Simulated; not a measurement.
# ZnF6Sn, r2SCAN: a self-consistent calculation at fixed positions

Program: an electronic-structure code (development build), plane waves with its own PAW datasets. The cell is strained, with displaced atoms. It was generated, and needn't be a real material.

## Input

Lengths are in Å, energies in eV and positions fractional. Keys for the starting density, mixing and convergence are left out.

```yaml
crystal:
  lattice:
    - [5.019703, 0.023133, 0.003029]
    - [-2.489818, 4.340454, 0.019858]
    - [-2.500502, 1.460872, 4.528331]
  atoms:
    - { symbol: Zn, position: [0.501555, 0.51176, 0.493494] }
    - { symbol: F, position: [0.409725, 0.98131, 0.236005] }
    - { symbol: F, position: [0.019553, 0.203942, 0.270155] }
    - { symbol: F, position: [0.800005, 0.552973, 0.250734] }
    - { symbol: F, position: [0.580076, 0.015115, 0.771932] }
    - { symbol: F, position: [0.953823, 0.8104, 0.759626] }
    - { symbol: F, position: [0.213336, 0.435647, 0.755519] }
    - { symbol: Sn, position: [0.980005, 0.985699, 0.992413] }
kpoints:
  mp_grid: { grid: [4, 4, 4], shift: [0.0, 0.0, 0.0] }
magnetization:
  spin_polarized: false
scf:
  occupations: { method: methfessel_paxton, width: 0.0171 }
  lower_state_search: "off"
hamiltonian:
  pseudopotentials: { kind: paw }
  xc: r2scan
basis:
  ecutwfc: 500
```

## Result

- Free energy: -14224.3172 eV per cell, -1778.0396 eV per atom (its zero depends on the PAW datasets)
- Energy extrapolated to zero smearing: -14224.3172 eV per cell
- Valence electrons: 68
- k-points at the start of the run: 36
- Spin: not polarised

Electrons near each atom are the smooth valence density's integral over a sphere (radii in Å: Zn 1.40, F 0.96, Sn 1.40). The spheres may overlap, only waves up to 11 Å⁻¹ are summed, and the values aren't ionic charges.

| Atom | Electrons |
|---|---|
| Zn 1 | 10.62 |
| F 2 | 6.76 |
| F 3 | 6.70 |
| F 4 | 6.75 |
| F 5 | 6.80 |
| F 6 | 6.86 |
| F 7 | 6.73 |
| Sn 8 | 13.44 |

Long-wave Fourier components of the smooth valence density, as the integral over the cell of the density times exp(-iG·r), in electrons:

| h k l | d, Å | Re | Im |
|---|---|---|---|
| 0 0 1 | 4.523 | 1.77 | 0.06 |
| 1 0 0 | 4.163 | 5.14 | 1.81 |
| 0 1 0 | 4.132 | 5.22 | 1.09 |
| 1 -1 -1 | 4.130 | 6.07 | -3.27 |
| 0 1 1 | 3.679 | 13.5 | 2.56 |
| 1 0 -1 | 3.661 | 13.6 | 1.19 |
| 1 -1 0 | 3.644 | 14.5 | 1.40 |
| 1 0 1 | 2.686 | 16.3 | 0.91 |
| 1 -1 -2 | 2.675 | 20.0 | -1.31 |
| 0 1 -1 | 2.663 | 20.8 | -0.36 |
| 1 1 0 | 2.522 | 1.79 | 0.63 |
| 2 -1 -1 | 2.510 | 1.82 | -2.10 |
| 1 -2 -1 | 2.502 | 0.55 | -1.01 |
| 0 1 2 | 2.313 | -3.43 | 1.96 |

This state isn't known to be the ground state.
